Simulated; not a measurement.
# ScInAg2, r2SCAN: a self-consistent calculation at fixed positions

Program: an electronic-structure code (development build), plane waves with its own PAW datasets. The cell is strained, with displaced atoms. It was generated, and needn't be a real material.

## Input

Lengths are in Å, energies in eV and positions fractional. Keys for the starting density, mixing and convergence are left out.

```yaml
crystal:
  lattice:
    - [-0.027904, 3.339776, 3.341786]
    - [3.327399, -0.002193, 3.316075]
    - [3.293443, 3.280109, 0.031763]
  atoms:
    - { symbol: Sc, position: [0.469122, 0.500624, 0.442293] }
    - { symbol: In, position: [0.998596, 0.992232, 0.041356] }
    - { symbol: Ag, position: [0.303343, 0.220559, 0.1393] }
    - { symbol: Ag, position: [0.749952, 0.801424, 0.67455] }
kpoints:
  mp_grid: { grid: [5, 5, 5], shift: [0.0, 0.0, 0.0] }
magnetization:
  spin_polarized: false
scf:
  occupations: { method: tetrahedron }
  lower_state_search: "off"
hamiltonian:
  pseudopotentials: { kind: paw }
  xc: r2scan
basis:
  ecutwfc: 500
```

## Result

- Free energy: -22960.1725 eV per cell, -5740.0431 eV per atom (its zero depends on the PAW datasets)
- Valence electrons: 62
- k-points at the start of the run: 63
- Spin: not polarised

Electrons near each atom are the smooth valence density's integral over a sphere (radii in Å: Sc 1.40, In 1.40, Ag 1.40). The spheres may overlap, only waves up to 11 Å⁻¹ are summed, and the values aren't ionic charges.

| Atom | Electrons |
|---|---|
| Sc 1 | 9.61 |
| In 2 | 11.81 |
| Ag 3 | 18.35 |
| Ag 4 | 18.36 |

Long-wave Fourier components of the smooth valence density, as the integral over the cell of the density times exp(-iG·r), in electrons:

| h k l | d, Å | Re | Im |
|---|---|---|---|
| 1 0 0 | 3.873 | -3.10 | -0.58 |
| 0 1 0 | 3.833 | 8.92 | -0.03 |
| 1 1 1 | 3.830 | -2.85 | -7.78 |
| 0 0 1 | 3.781 | 4.43 | -3.20 |
| 0 1 1 | 3.324 | -7.54 | -11.8 |
| 1 1 0 | 3.313 | -11.3 | 8.12 |
| 1 0 1 | 3.310 | -10.9 | -9.39 |
| 1 -1 0 | 2.368 | 29.3 | -1.09 |
| 2 1 1 | 2.362 | 29.4 | 5.94 |
| 1 2 1 | 2.349 | 27.5 | 6.71 |
| 1 0 -1 | 2.344 | 24.6 | -12.6 |
| 1 1 2 | 2.324 | 19.4 | 16.6 |
| 0 1 -1 | 2.321 | 25.7 | -12.0 |
| 2 0 1 | 2.017 | 5.21 | -3.05 |

This state isn't known to be the ground state.
